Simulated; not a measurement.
# Ba4Mg8, RPBE: a self-consistent calculation at fixed positions

Program: an electronic-structure code (development build), plane waves with its own PAW datasets. The cell is strained, with displaced atoms. It was generated, and needn't be a real material.

## Input

Lengths are in Å, energies in eV and positions fractional. Keys for the starting density, mixing and convergence are left out.

```yaml
crystal:
  lattice:
    - [3.315206, 5.737502, -0.002041]
    - [-3.309106, 5.73398, -0.018242]
    - [0.025752, -0.018614, 10.56521]
  atoms:
    - { symbol: Ba, position: [0.356352, 0.303484, 0.051155] }
    - { symbol: Ba, position: [0.70606, 0.662435, 0.549551] }
    - { symbol: Ba, position: [0.340871, 0.347759, 0.426231] }
    - { symbol: Ba, position: [0.677807, 0.655219, 0.933846] }
    - { symbol: Mg, position: [0.955059, 0.996473, 0.998441] }
    - { symbol: Mg, position: [0.964951, 0.085486, 0.506201] }
    - { symbol: Mg, position: [0.781756, 0.8278, 0.19845] }
    - { symbol: Mg, position: [0.195513, 0.638558, 0.731622] }
    - { symbol: Mg, position: [0.344921, 0.840067, 0.255629] }
    - { symbol: Mg, position: [0.186312, 0.132608, 0.785802] }
    - { symbol: Mg, position: [0.807905, 0.394128, 0.255516] }
    - { symbol: Mg, position: [0.777977, 0.098023, 0.757367] }
kpoints:
  mp_grid: { grid: [3, 3, 2], shift: [0.5, 0.5, 0.0] }
magnetization:
  spin_polarized: false
scf:
  occupations: { method: cold, width: 0.016 }
  lower_state_search: "off"
hamiltonian:
  pseudopotentials: { kind: paw }
  xc: rpbe
basis:
  ecutwfc: 420
```

## Result

- Free energy: -39248.6699 eV per cell, -3270.7225 eV per atom (its zero depends on the PAW datasets)
- Energy extrapolated to zero smearing: -39248.6689 eV per cell
- Valence electrons: 120
- k-points at the start of the run: 10
- Spin: not polarised

Electrons near each atom are the smooth valence density's integral over a sphere (radii in Å: Ba 1.40, Mg 1.40). The spheres may overlap, only waves up to 11 Å⁻¹ are summed, and the values aren't ionic charges.

| Atom | Electrons |
|---|---|
| Ba 1 | 7.39 |
| Ba 2 | 7.39 |
| Ba 3 | 7.39 |
| Ba 4 | 7.41 |
| Mg 5 | 8.89 |
| Mg 6 | 8.82 |
| Mg 7 | 8.91 |
| Mg 8 | 8.80 |
| Mg 9 | 8.81 |
| Mg 10 | 8.84 |
| Mg 11 | 8.86 |
| Mg 12 | 8.90 |

Long-wave Fourier components of the smooth valence density, as its integral over the cell times exp(-iG·r), in electrons:

| h k l | d, Å | Re | Im |
|---|---|---|---|
| 0 0 1 | 10.565 | 4.06 | 0.18 |
| 1 0 0 | 5.739 | 11.8 | 8.03 |
| 1 1 0 | 5.736 | 8.41 | -4.05 |
| 0 1 0 | 5.734 | 11.8 | 0.00 |
| 0 0 2 | 5.282 | -12.5 | 0.44 |
| 0 1 -1 | 5.052 | 0.33 | -2.58 |
| 1 0 1 | 5.048 | 7.18 | 11.6 |
| 1 1 -1 | 5.048 | 5.23 | -2.67 |
| 1 0 -1 | 5.038 | -8.45 | -7.15 |
| 1 1 1 | 5.033 | -11.8 | 11.7 |
| 0 1 1 | 5.027 | 11.9 | 8.83 |
| 0 1 -2 | 3.897 | -7.57 | -6.69 |
| 1 1 -2 | 3.893 | -7.69 | 3.14 |
| 1 0 2 | 3.892 | 8.25 | 2.45 |

This state isn't known to be the ground state.
